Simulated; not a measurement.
# O12Sr8Cu3, r2SCAN: a self-consistent calculation at fixed positions

Program: an electronic-structure code (development build), plane waves with its own PAW datasets. The cell is a crystal's, with a point defect. It was generated, and needn't be a real material.

## Input

Lengths are in Å, energies in eV and positions fractional. Keys for the starting density, mixing and convergence are left out.

```yaml
crystal:
  lattice:
    - [0.005292, -0.01246, 7.152668]
    - [-0.059948, -7.934356, 0.013928]
    - [6.509155, 2.029142, 1.789487]
  atoms:
    - { symbol: O, position: [0.998141, 0.998798, 0.005844] }
    - { symbol: O, position: [0.004726, 0.501166, 0.999739] }
    - { symbol: O, position: [0.495706, 0.008815, 0.99646] }
    - { symbol: O, position: [0.499103, 0.498647, 0.008413] }
    - { symbol: Sr, position: [0.329882, 0.428826, 0.702809] }
    - { symbol: Sr, position: [0.328205, 0.928866, 0.714007] }
    - { symbol: Sr, position: [0.822616, 0.433382, 0.703968] }
    - { symbol: Sr, position: [0.821524, 0.924874, 0.703397] }
    - { symbol: Sr, position: [0.168673, 0.071646, 0.293642] }
    - { symbol: Sr, position: [0.177092, 0.579137, 0.288423] }
    - { symbol: Sr, position: [0.680445, 0.072739, 0.293258] }
    - { symbol: Sr, position: [0.67819, 0.570859, 0.300758] }
    - { symbol: Cu, position: [0.00291, 0.244885, 0.001104] }
    - { symbol: Cu, position: [0.491768, 0.247131, 0.999853] }
    - { symbol: Cu, position: [0.500597, 0.750189, 0.998116] }
    - { symbol: O, position: [0.418093, 0.333142, 0.310349] }
    - { symbol: O, position: [0.430128, 0.825735, 0.303855] }
    - { symbol: O, position: [0.928011, 0.324384, 0.310678] }
    - { symbol: O, position: [0.922965, 0.82452, 0.307141] }
    - { symbol: O, position: [0.070432, 0.172349, 0.69672] }
    - { symbol: O, position: [0.075533, 0.668992, 0.687748] }
    - { symbol: O, position: [0.57924, 0.174349, 0.692217] }
    - { symbol: O, position: [0.57959, 0.66784, 0.685291] }
kpoints:
  mp_grid: { grid: [3, 3, 3], shift: [0.5, 0.0, 0.5] }
magnetization:
  spin_polarized: false
scf:
  occupations: { method: fermi_dirac }
  lower_state_search: "off"
hamiltonian:
  pseudopotentials: { kind: paw }
  xc: r2scan
basis:
  ecutwfc: 500
```

## Result

- Free energy: -55177.7845 eV per cell, -2399.0341 eV per atom (its zero depends on the PAW datasets)
- Energy extrapolated to zero smearing: -55177.6605 eV per cell
- Valence electrons: 209
- k-points at the start of the run: 14
- Spin: not polarised

Electrons near each atom are the smooth valence density's integral over a sphere (radii in Å: O 0.95, Sr 1.40, Cu 1.40). The spheres may overlap, only waves up to 11 Å⁻¹ are summed, and the values aren't ionic charges.

| Atom | Electrons |
|---|---|
| O 1 | 5.57 |
| O 2 | 5.54 |
| O 3 | 5.69 |
| O 4 | 5.66 |
| Sr 5 | 8.08 |
| Sr 6 | 8.09 |
| Sr 7 | 8.07 |
| Sr 8 | 8.09 |
| Sr 9 | 8.08 |
| Sr 10 | 8.11 |
| Sr 11 | 8.08 |
| Sr 12 | 8.08 |
| Cu 13 | 18.88 |
| Cu 14 | 19.01 |
| Cu 15 | 18.75 |
| O 16 | 5.62 |
| O 17 | 5.62 |
| O 18 | 5.62 |
| O 19 | 5.55 |
| O 20 | 5.60 |
| O 21 | 5.53 |
| O 22 | 5.63 |
| O 23 | 5.65 |

Long-wave Fourier components of the smooth valence density, as its integral over the cell times exp(-iG·r), in electrons:

| h k l | d, Å | Re | Im |
|---|---|---|---|
| 0 1 0 | 7.556 | 0.27 | -17.4 |
| 1 0 0 | 6.893 | -17.4 | -0.52 |
| 0 0 1 | 6.492 | 41.7 | -0.38 |
| 0 1 -1 | 5.893 | 1.98 | -17.7 |
| 1 0 1 | 5.518 | -17.6 | -4.02 |
| 1 1 0 | 5.322 | -0.55 | -16.3 |
| 1 -1 1 | 4.929 | 1.47 | 15.5 |
| 1 -1 0 | 4.890 | 2.23 | 16.9 |
| 0 1 1 | 4.316 | 2.00 | -16.8 |
| 1 0 -1 | 4.200 | -15.6 | -1.36 |
| 1 1 -1 | 4.134 | -1.42 | -14.7 |
| 1 1 1 | 4.098 | -0.77 | -16.9 |
| 0 2 -1 | 3.810 | -22.4 | -2.25 |
| 0 2 0 | 3.778 | -20.6 | -2.82 |

This state isn't known to be the ground state.
